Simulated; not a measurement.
# YbAu4, r2SCAN: a self-consistent calculation at fixed positions

Program: an electronic-structure code (development build), plane waves with its own PAW datasets. The cell matches entry 1510541 of the Crystallography Open Database, at 0.968 times its volume per atom.

## Input

Lengths are in Å, energies in eV and positions fractional. Keys for the starting density, mixing and convergence are left out.

```yaml
crystal:
  lattice:
    - [-3.27858664, 3.27858664, 2.04194412]
    - [3.27858664, -3.27858664, 2.04194412]
    - [3.27858664, 3.27858664, -2.04194412]
  atoms:
    - { symbol: Yb, position: [0.0, 0.0, 0.0] }
    - { symbol: Au, position: [0.4, 0.2, 0.6] }
    - { symbol: Au, position: [0.2, 0.6, 0.8] }
    - { symbol: Au, position: [0.6, 0.8, 0.4] }
    - { symbol: Au, position: [0.8, 0.4, 0.2] }
kpoints:
  mp_grid: { grid: [5, 5, 4], shift: [0.5, 0.5, 0.0] }
magnetization:
  spin_polarized: false
scf:
  occupations: { method: fermi_dirac }
  lower_state_search: standard
hamiltonian:
  pseudopotentials: { kind: paw }
  xc: r2scan
basis:
  ecutwfc: 500
```

## Result

- Free energy: -66462.4007 eV per cell, -13292.4801 eV per atom (its zero depends on the PAW datasets)
- Energy extrapolated to zero smearing: -66462.3138 eV per cell
- Valence electrons: 100
- k-points at the start of the run: 51
- Spin: not polarised

Electrons near each atom are the smooth valence density's integral over a sphere (radii in Å: Yb 1.40, Au 1.40). The spheres may overlap, only waves up to 11 Å⁻¹ are summed, and the values aren't ionic charges.

| Atom | Electrons |
|---|---|
| Yb 1 | 22.25 |
| Au 2 | 17.98 |
| Au 3 | 17.98 |
| Au 4 | 17.98 |
| Au 5 | 17.98 |

Long-wave Fourier components of the smooth valence density, as its integral over the cell times exp(-iG·r), in electrons:

| h k l | d, Å | Re | Im |
|---|---|---|---|
| 0 0 1 | 4.637 | 4.67 | 0.00 |
| 1 -1 0 | 4.637 | 4.67 | 0.00 |
| 0 1 0 | 3.466 | 4.60 | 0.00 |
| 0 1 -1 | 3.466 | 4.60 | 0.00 |
| 1 0 0 | 3.466 | 4.60 | 0.00 |
| 1 0 -1 | 3.466 | 4.60 | 0.00 |
| 1 -1 1 | 3.279 | 4.59 | 0.00 |
| 1 -1 -1 | 3.279 | 4.59 | 0.00 |
| 0 1 1 | 2.382 | 4.84 | 0.00 |
| 0 1 -2 | 2.382 | 50.6 | 0.00 |
| 1 0 1 | 2.382 | 50.6 | 0.00 |
| 1 0 -2 | 2.382 | 4.84 | 0.00 |
| 1 -2 0 | 2.382 | 50.6 | 0.00 |
| 1 -2 1 | 2.382 | 4.84 | 0.00 |

This state isn't known to be the ground state.
